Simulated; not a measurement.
# Tm2B2N2, r2SCAN: a self-consistent calculation at fixed positions

Program: an electronic-structure code (development build), plane waves with its own PAW datasets. The cell is a known structure type with other elements put in, at an estimated volume. It was generated, and needn't be a real material.

## Input

Lengths are in Å, energies in eV and positions fractional. Keys for the starting density, mixing and convergence are left out.

```yaml
crystal:
  lattice:
    - [3.65967252, 0.0, 0.0]
    - [1.82983677, -6.03665838, 0.0]
    - [0.0, 0.0, -3.39457126]
  atoms:
    - { symbol: Tm, position: [0.1386, 0.7228, 0.75], spin: 2.0 }
    - { symbol: Tm, position: [0.8614, 0.2772, 0.25], spin: -2.0 }
    - { symbol: B, position: [0.4624, 0.0752, 0.75] }
    - { symbol: B, position: [0.5376, 0.9248, 0.25] }
    - { symbol: "N", position: [0.3357, 0.3286, 0.75] }
    - { symbol: "N", position: [0.6643, 0.6714, 0.25] }
kpoints:
  mp_grid: { grid: [5, 3, 5], shift: [0.0, 0.0, 0.0] }
magnetization:
  spin_polarized: true
scf:
  occupations: { method: tetrahedron }
hamiltonian:
  pseudopotentials: { kind: paw }
  xc: r2scan
basis:
  ecutwfc: 500
```

## Result

- Free energy: -26936.3212 eV per cell, -4489.3869 eV per atom (its zero depends on the PAW datasets)
- Valence electrons: 62
- k-points at the start of the run: 38 (the crystal's symmetry wasn't imposed)
- Spin: collinear
- Total spin moment of the cell: about 0.0 μB

Electrons near each atom are the smooth valence density's integral over a sphere (radii in Å: Tm 1.40, B 1.15, N 1.02). The spheres may overlap, only waves up to 11 Å⁻¹ are summed, and the values aren't ionic charges. The spin moments are the program's own, from other spheres that don't overlap.

| Atom | Electrons | Spin moment, μB |
|---|---|---|
| Tm 1 | 20.87 | 1.74 |
| Tm 2 | 20.87 | -1.74 |
| B 3 | 3.27 | 0.00 |
| B 4 | 3.27 | 0.00 |
| N 5 | 4.99 | -0.01 |
| N 6 | 4.99 | 0.01 |

Long-wave Fourier components of the smooth valence density, as its integral over the cell times exp(-iG·r), in electrons:

| h k l | d, Å | Re | Im |
|---|---|---|---|
| 0 1 0 | 6.037 | -6.91 | 0.00 |
| 1 1 0 | 3.502 | 14.7 | 0.00 |
| 1 0 0 | 3.502 | 14.7 | 0.00 |
| 0 2 0 | 3.018 | -31.5 | 0.00 |
| 0 1 1 | 2.959 | -23.5 | 0.00 |
| 0 1 -1 | 2.959 | 23.5 | 0.00 |
| 1 2 0 | 2.708 | -20.7 | 0.00 |
| 1 -1 0 | 2.708 | -20.7 | 0.00 |
| 1 1 1 | 2.438 | -26.2 | 0.00 |
| 1 1 -1 | 2.438 | 26.2 | 0.00 |
| 1 0 1 | 2.438 | 26.2 | 0.00 |
| 1 0 -1 | 2.438 | -26.2 | 0.00 |
| 0 2 1 | 2.256 | 5.43 | 0.00 |
| 0 2 -1 | 2.256 | -5.43 | 0.00 |

This state isn't known to be the ground state. An open f shell has many self-consistent states, and a run often ends in a higher one.
